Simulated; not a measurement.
# Zr2Ge4, BLYP with spin-orbit coupling: a self-consistent calculation at fixed positions

Program: an electronic-structure code (development build), plane waves with its own PAW datasets. The cell is a known structure type with other elements put in, at an estimated volume. It was generated, and needn't be a real material.

## Input

Lengths are in Å, energies in eV and positions fractional. Keys for the starting density, mixing and convergence are left out.

```yaml
crystal:
  lattice:
    - [0.0, 3.892751, 0.0]
    - [3.892751, 0.0, 0.0]
    - [1.946376, 1.946376, -6.739044]
  atoms:
    - { symbol: Zr, position: [0.0, 0.0, 0.0] }
    - { symbol: Zr, position: [0.75, 0.25, 0.5] }
    - { symbol: Ge, position: [0.413, 0.413, 0.174] }
    - { symbol: Ge, position: [0.163, 0.663, 0.674] }
    - { symbol: Ge, position: [0.337, 0.837, 0.326] }
    - { symbol: Ge, position: [0.587, 0.587, 0.826] }
kpoints:
  mp_grid: { grid: [5, 5, 3], shift: [0.0, 0.0, 0.0] }
magnetization:
  noncollinear: true
  spin_orbit: true
scf:
  occupations: { method: fermi_dirac }
hamiltonian:
  pseudopotentials: { kind: paw_fr }
  xc: blyp
basis:
  ecutwfc: 420
```

## Result

- Free energy: -25612.6317 eV per cell, -4268.7720 eV per atom (its zero depends on the PAW datasets)
- Energy extrapolated to zero smearing: -25612.5729 eV per cell
- Valence electrons: 80
- k-points at the start of the run: 24
- Spin: spinor wavefunctions, with every site's spin moment under 0.01 μB

Electrons near each atom are the smooth valence density's integral over a sphere (radii in Å: Zr 1.40, Ge 1.40). The spheres may overlap, only waves up to 11 Å⁻¹ are summed, and the values aren't ionic charges.

| Atom | Electrons |
|---|---|
| Zr 1 | 10.04 |
| Zr 2 | 10.04 |
| Ge 3 | 13.69 |
| Ge 4 | 13.69 |
| Ge 5 | 13.69 |
| Ge 6 | 13.69 |

Long-wave Fourier components of the smooth valence density, as its integral over the cell times exp(-iG·r), in electrons:

| h k l | d, Å | Re | Im |
|---|---|---|---|
| 0 1 0 | 3.740 | -11.1 | 11.1 |
| 0 1 1 | 3.740 | -11.1 | -11.1 |
| 1 0 0 | 3.740 | -11.1 | -11.1 |
| 1 0 1 | 3.740 | -11.1 | 11.1 |
| 0 0 2 | 3.369 | -10.5 | 0.00 |
| 0 1 2 | 2.942 | 7.10 | -7.10 |
| 0 1 -1 | 2.942 | 7.10 | 7.10 |
| 1 0 2 | 2.942 | 7.10 | 7.10 |
| 1 0 -1 | 2.942 | 7.10 | -7.10 |
| 1 1 0 | 2.548 | 25.7 | 0.00 |
| 1 1 2 | 2.548 | 25.7 | 0.00 |
| 1 -1 1 | 2.548 | 25.7 | 0.00 |
| 1 -1 -1 | 2.548 | 25.7 | 0.00 |
| 0 1 -2 | 2.216 | 18.4 | -18.4 |

This state isn't known to be the ground state.
